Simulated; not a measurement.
# NO2Na, PBE: a self-consistent calculation at fixed positions

Program: an electronic-structure code (development build), plane waves with its own PAW datasets. The cell matches entry 1526568 of the Crystallography Open Database, at 1.033 times its volume per atom.

## Input

Lengths are in Å, energies in eV and positions fractional. Keys for the starting density, mixing and convergence are left out.

```yaml
crystal:
  lattice:
    - [-1.840555, 2.856853, 2.71636]
    - [3.68111, 0.0, 0.0]
    - [1.840555, 2.856853, -2.71636]
  atoms:
    - { symbol: "N", position: [0.0689, 0.0, 0.0689], spin: 0.25 }
    - { symbol: O, position: [0.1462, 0.1951, 0.756], spin: 0.25 }
    - { symbol: O, position: [0.756, 0.8049, 0.1462], spin: 0.25 }
    - { symbol: Na, position: [0.5368, 0.0, 0.5368], spin: 0.25 }
kpoints:
  mp_grid: { grid: [5, 6, 5], shift: [0.5, 0.0, 0.5] }
magnetization:
  spin_polarized: true
scf:
  occupations: { method: fermi_dirac, width: 0.0692 }
hamiltonian:
  pseudopotentials: { kind: paw }
  xc: pbe
basis:
  ecutwfc: 420
total_charge: -1.0
```

## Result

- Free energy: -2999.0495 eV per cell, -749.7624 eV per atom (its zero depends on the PAW datasets)
- Energy extrapolated to zero smearing: -2999.0485 eV per cell
- Valence electrons: 27
- k-points at the start of the run: 48
- Spin: collinear
- Total spin moment of the cell: about 1.0 μB

Electrons near each atom are the smooth valence density's integral over a sphere (radii in Å: N 1.02, O 0.95, Na 1.40). The spheres may overlap, only waves up to 11 Å⁻¹ are summed, and the values aren't ionic charges. The spin moments are the program's own, from other spheres that don't overlap.

| Atom | Electrons | Spin moment, μB |
|---|---|---|
| N 1 | 6.18 | 0.28 |
| O 2 | 6.07 | 0.10 |
| O 3 | 6.07 | 0.10 |
| Na 4 | 8.34 | 0.01 |

Long-wave Fourier components of the smooth valence density, as its integral over the cell times exp(-iG·r), in electrons:

| h k l | d, Å | Re | Im |
|---|---|---|---|
| 0 0 1 | 3.937 | -0.43 | 0.95 |
| 1 0 0 | 3.937 | -0.43 | 0.95 |
| 0 1 1 | 3.095 | 5.08 | 2.85 |
| 1 -1 0 | 3.095 | 5.08 | 2.85 |
| 0 1 0 | 3.047 | 13.0 | 0.00 |
| 1 -1 -1 | 3.047 | 13.0 | 0.00 |
| 1 0 1 | 2.857 | 14.6 | -0.35 |
| 1 0 -1 | 2.716 | 2.79 | 0.00 |
| 0 1 2 | 2.084 | 7.74 | -2.87 |
| 1 1 1 | 2.084 | 7.74 | -2.87 |
| 1 -1 1 | 2.084 | 7.74 | -2.87 |
| 2 -1 0 | 2.084 | 7.74 | -2.87 |
| 0 1 -1 | 2.041 | -8.07 | 1.22 |
| 1 1 0 | 2.041 | -8.07 | -1.22 |

This state isn't known to be the ground state.
